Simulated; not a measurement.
# RhNSc3, PBE with spin-orbit coupling: a self-consistent calculation at fixed positions

Program: an electronic-structure code (development build), plane waves with its own PAW datasets. The cell is a known structure type with other elements put in, at an estimated volume. It was generated, and needn't be a real material.

## Input

Lengths are in Å, energies in eV and positions fractional. Keys for the starting density, mixing and convergence are left out.

```yaml
crystal:
  lattice:
    - [4.309228, 0.0, 0.0]
    - [0.0, 4.309228, 0.0]
    - [0.0, 0.0, 4.309228]
  atoms:
    - { symbol: Rh, position: [0.0, 0.0, 0.0], spin: 1, spin_axis: [0.0, 0.0, 1.0] }
    - { symbol: "N", position: [0.5, 0.5, 0.5] }
    - { symbol: Sc, position: [0.5, 0.5, 0.0] }
    - { symbol: Sc, position: [0.0, 0.5, 0.5] }
    - { symbol: Sc, position: [0.5, 0.0, 0.5] }
kpoints:
  mp_grid: { grid: [4, 4, 4], shift: [0.5, 0.5, 0.5] }
magnetization:
  noncollinear: true
  spin_orbit: true
scf:
  occupations: { method: gaussian, width: 0.0314 }
hamiltonian:
  pseudopotentials: { kind: paw_fr }
  xc: pbe
basis:
  ecutwfc: 420
```

## Result

- Free energy: -13201.4785 eV per cell, -2640.2957 eV per atom (its zero depends on the PAW datasets)
- Energy extrapolated to zero smearing: -13201.4783 eV per cell
- Valence electrons: 55
- k-points at the start of the run: 6
- Spin: spinor wavefunctions
- Total spin moment of the cell: about (0.0, 0.0, 0.5) μB

Electrons near each atom are the smooth valence density's integral over a sphere (radii in Å: Rh 1.40, N 1.02, Sc 1.40). The spheres may overlap, only waves up to 11 Å⁻¹ are summed, and the values aren't ionic charges. The spin moments are the program's own, under a smooth weight round each atom that overlaps its neighbours', so an atom can show some of a neighbour's spin and they needn't add up to the total.

| Atom | Electrons | Spin moment (x, y, z), μB |
|---|---|---|
| Rh 1 | 16.14 | 0.00, 0.00, 0.06 |
| N 2 | 5.06 | 0.00, 0.00, 0.03 |
| Sc 3 | 9.82 | 0.00, 0.00, 0.08 |
| Sc 4 | 9.82 | 0.00, 0.00, 0.08 |
| Sc 5 | 9.82 | 0.00, 0.00, 0.08 |

Long-wave Fourier components of the smooth valence density, as its integral over the cell times exp(-iG·r), in electrons:

| h k l | d, Å | Re | Im |
|---|---|---|---|
| 0 0 1 | 4.309 | 1.22 | 0.00 |
| 0 1 0 | 4.309 | 1.22 | 0.00 |
| 1 0 0 | 4.309 | 1.22 | 0.00 |
| 0 1 1 | 3.047 | 7.97 | 0.00 |
| 0 1 -1 | 3.047 | 7.97 | 0.00 |
| 1 0 1 | 3.047 | 7.97 | 0.00 |
| 1 0 -1 | 3.047 | 7.97 | 0.00 |
| 1 1 0 | 3.047 | 7.97 | 0.00 |
| 1 -1 0 | 3.047 | 7.97 | 0.00 |
| 1 1 1 | 2.488 | 21.8 | 0.00 |
| 1 1 -1 | 2.488 | 21.8 | 0.00 |
| 1 -1 1 | 2.488 | 21.8 | 0.00 |
| 1 -1 -1 | 2.488 | 21.8 | 0.00 |
| 0 0 2 | 2.155 | 23.4 | 0.00 |

This state isn't known to be the ground state.
